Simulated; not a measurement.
# Sn4Hf4, PBE: a self-consistent calculation at fixed positions

Program: an electronic-structure code (development build), plane waves with its own PAW datasets. The cell is a known structure type with other elements put in, at an estimated volume, with no exact symmetry. It was generated, and needn't be a real material.

## Input

Lengths are in Å, energies in eV and positions fractional. Keys for the starting density, mixing and convergence are left out.

```yaml
crystal:
  lattice:
    - [5.65834372, 0.04046774, -0.00667421]
    - [0.04046774, 5.54973906, 0.03467507]
    - [-0.00667421, 0.03467507, 5.62774464]
  atoms:
    - { symbol: Sn, position: [0.722204, 0.874605, 0.85452] }
    - { symbol: Sn, position: [0.626871, 0.199535, 0.394883] }
    - { symbol: Sn, position: [0.345488, 0.542391, 0.141963] }
    - { symbol: Sn, position: [0.116883, 0.276304, 0.716819] }
    - { symbol: Hf, position: [0.162939, 0.142052, 0.1746] }
    - { symbol: Hf, position: [0.289647, 0.832312, 0.682531] }
    - { symbol: Hf, position: [0.671513, 0.404448, 0.862731] }
    - { symbol: Hf, position: [0.826046, 0.627892, 0.314389] }
kpoints:
  mp_grid: { grid: [3, 3, 3], shift: [0.0, 0.0, 0.5] }
magnetization:
  spin_polarized: false
scf:
  occupations: { method: cold, width: 0.0623 }
  lower_state_search: "off"
hamiltonian:
  pseudopotentials: { kind: paw }
  xc: pbe
basis:
  ecutwfc: 420
```

## Result

- Free energy: -86979.3259 eV per cell, -10872.4157 eV per atom (its zero depends on the PAW datasets)
- Energy extrapolated to zero smearing: -86979.3250 eV per cell
- Valence electrons: 160
- k-points at the start of the run: 14
- Spin: not polarised

Electrons near each atom are the smooth valence density's integral over a sphere (radii in Å: Sn 1.40, Hf 1.40). The spheres may overlap, only waves up to 11 Å⁻¹ are summed, and the values aren't ionic charges.

| Atom | Electrons |
|---|---|
| Sn 1 | 12.57 |
| Sn 2 | 12.50 |
| Sn 3 | 12.76 |
| Sn 4 | 12.59 |
| Hf 5 | 24.12 |
| Hf 6 | 24.00 |
| Hf 7 | 24.30 |
| Hf 8 | 23.96 |

Long-wave Fourier components of the smooth valence density, as its integral over the cell times exp(-iG·r), in electrons:

| h k l | d, Å | Re | Im |
|---|---|---|---|
| 1 0 0 | 5.658 | -2.23 | 1.19 |
| 0 0 1 | 5.627 | 9.78 | 1.30 |
| 0 1 0 | 5.549 | -10.4 | -5.74 |
| 1 0 -1 | 3.995 | -5.81 | 16.6 |
| 1 1 0 | 3.991 | 2.50 | -33.6 |
| 1 0 1 | 3.985 | -1.56 | -14.0 |
| 0 1 1 | 3.976 | -15.4 | -4.40 |
| 1 -1 0 | 3.933 | 10.3 | -25.7 |
| 0 1 -1 | 3.927 | 0.11 | -19.7 |
| 1 1 1 | 3.266 | 15.7 | 21.4 |
| 1 1 -1 | 3.244 | -1.29 | -30.3 |
| 1 -1 -1 | 3.240 | 30.5 | 34.7 |
| 1 -1 1 | 3.208 | 13.3 | -20.7 |
| 2 0 0 | 2.829 | -50.6 | -18.1 |

This state isn't known to be the ground state.
